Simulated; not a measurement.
# Y4La4Si4, PBE: a self-consistent calculation at fixed positions

Program: an electronic-structure code (development build), plane waves with its own PAW datasets. The cell is a known structure type with other elements put in, at an estimated volume. It was generated, and needn't be a real material.

## Input

Lengths are in Å, energies in eV and positions fractional. Keys for the starting density, mixing and convergence are left out.

```yaml
crystal:
  lattice:
    - [7.587508, 0.0, 0.0]
    - [0.0, 4.642271, 0.0]
    - [0.0, 0.0, 8.10186]
  atoms:
    - { symbol: "Y", position: [0.006, 0.25, 0.6978] }
    - { symbol: "Y", position: [0.494, 0.75, 0.1978] }
    - { symbol: "Y", position: [0.506, 0.25, 0.8022] }
    - { symbol: "Y", position: [0.994, 0.75, 0.3022] }
    - { symbol: La, position: [0.193, 0.25, 0.086] }
    - { symbol: La, position: [0.307, 0.75, 0.586] }
    - { symbol: La, position: [0.693, 0.25, 0.414] }
    - { symbol: La, position: [0.807, 0.75, 0.914] }
    - { symbol: Si, position: [0.305, 0.25, 0.431] }
    - { symbol: Si, position: [0.195, 0.75, 0.931] }
    - { symbol: Si, position: [0.805, 0.25, 0.069] }
    - { symbol: Si, position: [0.695, 0.75, 0.569] }
kpoints:
  mp_grid: { grid: [3, 4, 3], shift: [0.0, 0.0, 0.5] }
magnetization:
  spin_polarized: false
scf:
  occupations: { method: fermi_dirac }
  lower_state_search: "off"
hamiltonian:
  pseudopotentials: { kind: paw }
  xc: pbe
basis:
  ecutwfc: 420
```

## Result

- Free energy: -42939.3005 eV per cell, -3578.2750 eV per atom (its zero depends on the PAW datasets)
- Energy extrapolated to zero smearing: -42939.1160 eV per cell
- Valence electrons: 104
- k-points at the start of the run: 12
- Spin: not polarised

Electrons near each atom are the smooth valence density's integral over a sphere (radii in Å: Y 1.40, La 1.40, Si 1.40). The spheres may overlap, only waves up to 11 Å⁻¹ are summed, and the values aren't ionic charges.

| Atom | Electrons |
|---|---|
| Y 1 | 8.91 |
| Y 2 | 8.91 |
| Y 3 | 8.91 |
| Y 4 | 8.91 |
| La 5 | 8.59 |
| La 6 | 8.59 |
| La 7 | 8.59 |
| La 8 | 8.59 |
| Si 9 | 3.50 |
| Si 10 | 3.50 |
| Si 11 | 3.50 |
| Si 12 | 3.50 |

Long-wave Fourier components of the smooth valence density, as its integral over the cell times exp(-iG·r), in electrons:

| h k l | d, Å | Re | Im |
|---|---|---|---|
| 1 0 1 | 5.538 | 2.24 | 0.00 |
| 1 0 -1 | 5.538 | 2.24 | 0.00 |
| 0 0 2 | 4.051 | -4.99 | 0.00 |
| 0 1 1 | 4.028 | 10.4 | 0.00 |
| 0 1 -1 | 4.028 | -10.4 | 0.00 |
| 2 0 0 | 3.794 | 3.39 | 0.00 |
| 1 0 2 | 3.574 | -13.1 | 0.00 |
| 1 0 -2 | 3.574 | 13.1 | 0.00 |
| 1 1 1 | 3.558 | -10.7 | 0.00 |
| 1 1 -1 | 3.558 | -10.7 | 0.00 |
| 1 -1 1 | 3.558 | 10.7 | 0.00 |
| 1 -1 -1 | 3.558 | 10.7 | 0.00 |
| 2 0 1 | 3.436 | -3.31 | 0.00 |
| 2 0 -1 | 3.436 | 3.31 | 0.00 |

This state isn't known to be the ground state.
